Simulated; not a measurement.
# Ni2Y2Ga4, r2SCAN: a self-consistent calculation at fixed positions

Program: an electronic-structure code (development build), plane waves with its own PAW datasets. The cell is a known structure type with other elements put in, then strained and with its atoms displaced. It was generated, and needn't be a real material.

## Input

Lengths are in Å, energies in eV and positions fractional. Keys for the starting density, mixing and convergence are left out.

```yaml
crystal:
  lattice:
    - [3.895782, -0.043084, 0.009319]
    - [1.999908, -4.797359, -0.014065]
    - [-0.015766, -0.026236, -6.724557]
  atoms:
    - { symbol: Ni, position: [0.842178, 0.433074, 0.752465] }
    - { symbol: Ni, position: [0.218219, 0.559634, 0.21589] }
    - { symbol: "Y", position: [0.016141, 0.862646, 0.746013] }
    - { symbol: "Y", position: [0.913784, 0.128237, 0.272407] }
    - { symbol: Ga, position: [0.347245, 0.251582, 0.931731] }
    - { symbol: Ga, position: [0.618319, 0.681234, 0.423987] }
    - { symbol: Ga, position: [0.649153, 0.704313, 0.039282] }
    - { symbol: Ga, position: [0.331538, 0.302997, 0.552632] }
kpoints:
  mp_grid: { grid: [5, 4, 3], shift: [0.5, 0.5, 0.0] }
magnetization:
  spin_polarized: false
scf:
  occupations: { method: gaussian, width: 0.0618 }
  lower_state_search: "off"
hamiltonian:
  pseudopotentials: { kind: paw }
  xc: r2scan
basis:
  ecutwfc: 500
```

## Result

- Free energy: -34575.0445 eV per cell, -4321.8806 eV per atom (its zero depends on the PAW datasets)
- Energy extrapolated to zero smearing: -34575.0417 eV per cell
- Valence electrons: 110
- k-points at the start of the run: 30
- Spin: not polarised

Electrons near each atom are the smooth valence density's integral over a sphere (radii in Å: Ni 1.38, Y 1.40, Ga 1.40). The spheres may overlap, only waves up to 11 Å⁻¹ are summed, and the values aren't ionic charges.

| Atom | Electrons |
|---|---|
| Ni 1 | 18.26 |
| Ni 2 | 18.09 |
| Y 3 | 9.06 |
| Y 4 | 9.05 |
| Ga 5 | 12.53 |
| Ga 6 | 12.40 |
| Ga 7 | 12.50 |
| Ga 8 | 12.51 |

Long-wave Fourier components of the smooth valence density, as its integral over the cell times exp(-iG·r), in electrons:

| h k l | d, Å | Re | Im |
|---|---|---|---|
| 0 0 1 | 6.724 | 2.91 | 0.91 |
| 0 1 0 | 4.775 | -30.5 | -1.23 |
| 0 1 1 | 3.908 | 15.9 | 4.08 |
| 0 1 -1 | 3.879 | -15.6 | 1.52 |
| 1 1 0 | 3.635 | -12.9 | -1.44 |
| 1 0 0 | 3.579 | -1.14 | -1.55 |
| 0 0 2 | 3.362 | -11.1 | 0.56 |
| 1 1 -1 | 3.200 | -16.1 | 10.4 |
| 1 1 1 | 3.195 | 7.30 | -6.62 |
| 1 0 -1 | 3.169 | 11.3 | -7.33 |
| 1 0 1 | 3.150 | -11.0 | 5.93 |
| 0 1 2 | 2.759 | 12.6 | 5.74 |
| 0 1 -2 | 2.739 | 7.97 | -4.91 |
| 1 2 0 | 2.492 | 20.2 | 9.70 |

This state isn't known to be the ground state.
